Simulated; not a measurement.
# SiCH5, PBE: a self-consistent calculation at fixed positions

Program: an electronic-structure code (development build), plane waves with its own PAW datasets. The system is an isolated atom, molecule or cluster in a periodic box.

## Input

Lengths are in Å, energies in eV and positions fractional. Keys for the starting density, mixing and convergence are left out.

```yaml
crystal:
  lattice:
    - [11.123539, 0.0, 0.0]
    - [0.0, 12.257609, 0.0]
    - [0.0, 0.0, 10.353861]
  atoms:
    - { symbol: Si, position: [0.490713738, 0.554070405, 0.410497378], spin: 1.0 }
    - { symbol: C, position: [0.490860092, 0.425779282, 0.488880943] }
    - { symbol: H, position: [0.398161038, 0.622370462, 0.460652869] }
    - { symbol: H, position: [0.601838962, 0.615559207, 0.432520217] }
    - { symbol: H, position: [0.57169662, 0.377629538, 0.463324765] }
    - { symbol: H, position: [0.481173712, 0.433836211, 0.589502622] }
    - { symbol: H, position: [0.420175824, 0.378062047, 0.45453178] }
kpoints:
  mp_grid: { grid: [1, 1, 1], shift: [0.0, 0.0, 0.0] }
magnetization:
  spin_polarized: true
scf:
  occupations: { method: gaussian, width: 0.0127 }
hamiltonian:
  pseudopotentials: { kind: paw }
  xc: pbe
basis:
  ecutwfc: 420
```

## Result

- Free energy: -965.0118 eV per cell, -137.8588 eV per atom (its zero depends on the PAW datasets)
- Energy extrapolated to zero smearing: -965.0118 eV per cell
- Valence electrons: 13
- k-points at the start of the run: 1
- Spin: collinear
- Total spin moment of the cell: about 1.0 μB

Electrons near each atom are the smooth valence density's integral over a sphere (radii in Å: Si 1.40, C 1.06, H 0.66). The spheres may overlap, only waves up to 11 Å⁻¹ are summed, and the values aren't ionic charges. The spin moments are the program's own, from other spheres that don't overlap.

| Atom | Electrons | Spin moment, μB |
|---|---|---|
| Si 1 | 4.06 | 0.05 |
| C 2 | 4.67 | 0.01 |
| H 3 | 0.76 | 0.01 |
| H 4 | 0.73 | 0.01 |
| H 5 | 0.84 | 0.00 |
| H 6 | 0.91 | 0.01 |
| H 7 | 0.93 | 0.00 |

Long-wave Fourier components of the smooth valence density, as its integral over the cell times exp(-iG·r), in electrons:

| h k l | d, Å | Re | Im |
|---|---|---|---|
| 0 1 0 | 12.258 | -10.7 | -0.83 |
| 1 0 0 | 11.123 | -11.7 | -0.58 |
| 0 0 1 | 10.354 | -11.3 | -2.81 |
| 1 1 0 | 8.237 | 9.58 | 1.49 |
| 1 -1 0 | 8.237 | 9.75 | -0.52 |
| 0 1 1 | 7.910 | 10.1 | 3.30 |
| 0 1 -1 | 7.910 | 8.46 | -1.25 |
| 1 0 1 | 7.579 | 10.2 | 2.96 |
| 1 0 -1 | 7.579 | 10.2 | -1.91 |
| 1 1 1 | 6.446 | -9.02 | -3.54 |
| 1 1 -1 | 6.446 | -7.67 | 0.35 |
| 1 -1 1 | 6.446 | -7.78 | -1.29 |
| 1 -1 -1 | 6.446 | -9.15 | 2.74 |
| 0 2 0 | 6.129 | 5.17 | 1.52 |

This state isn't known to be the ground state.
